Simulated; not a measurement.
# Ag2Be4, HSE06: a self-consistent calculation at fixed positions

Program: an electronic-structure code (development build), plane waves with its own PAW datasets. The cell is strained, with displaced atoms. It was generated, and needn't be a real material.

## Input

Lengths are in Å, energies in eV and positions fractional. Keys for the starting density, mixing and convergence are left out.

```yaml
crystal:
  lattice:
    - [-0.001812, 3.286838, 3.230173]
    - [3.121452, 0.054224, 3.174137]
    - [3.101376, 3.210727, 0.074299]
  atoms:
    - { symbol: Ag, position: [0.940403, 0.046823, 0.067573] }
    - { symbol: Ag, position: [0.268013, 0.214952, 0.301946] }
    - { symbol: Be, position: [0.602455, 0.561067, 0.628943] }
    - { symbol: Be, position: [0.161343, 0.562446, 0.654512] }
    - { symbol: Be, position: [0.638754, 0.600933, 0.127707] }
    - { symbol: Be, position: [0.586492, 0.231763, 0.593583] }
kpoints:
  mp_grid: { grid: [3, 3, 3], shift: [0, 0, 0] }
magnetization:
  spin_polarized: false
scf:
  occupations: { method: fermi_dirac }
hamiltonian:
  pseudopotentials: { kind: paw }
  xc: hse06
basis:
  ecutwfc: 420
```

## Result

The hybrid ran on the mesh above. Its free energy and density were then corrected to a 5×5×5 mesh, by adding the change that a PBE run showed between the two meshes.

- Free energy: -15555.3596 eV per cell, -2592.5599 eV per atom (its zero depends on the PAW datasets)
- Valence electrons: 46
- k-points at the start of the run: 14
- Spin: not polarised

Electrons near each atom are the smooth valence density's integral over a sphere (radii in Å: Ag 1.40, Be 1.31). The spheres may overlap, only waves up to 11 Å⁻¹ are summed, and the values aren't ionic charges.

| Atom | Electrons |
|---|---|
| Ag 1 | 18.46 |
| Ag 2 | 18.44 |
| Be 3 | 2.48 |
| Be 4 | 2.40 |
| Be 5 | 2.36 |
| Be 6 | 2.78 |

Long-wave Fourier components of the smooth valence density, as its integral over the cell times exp(-iG·r), in electrons:

| h k l | d, Å | Re | Im |
|---|---|---|---|
| 1 0 0 | 3.705 | 10.0 | -8.06 |
| 1 1 1 | 3.702 | 14.7 | 8.26 |
| 0 1 0 | 3.621 | 14.3 | -17.8 |
| 0 0 1 | 3.590 | 7.00 | -18.0 |
| 1 0 1 | 3.220 | 2.17 | 4.94 |
| 1 1 0 | 3.163 | 0.75 | -0.27 |
| 0 1 1 | 3.112 | -2.41 | -7.18 |
| 2 1 1 | 2.304 | 19.5 | -3.05 |
| 1 -1 0 | 2.246 | 16.9 | 2.63 |
| 1 1 2 | 2.230 | 15.2 | -11.8 |
| 1 2 1 | 2.225 | 17.5 | -5.53 |
| 1 0 -1 | 2.212 | 15.9 | 8.87 |
| 0 1 -1 | 2.212 | 17.6 | 6.46 |
| 2 0 1 | 1.957 | 11.7 | 9.49 |

This state isn't known to be the ground state.
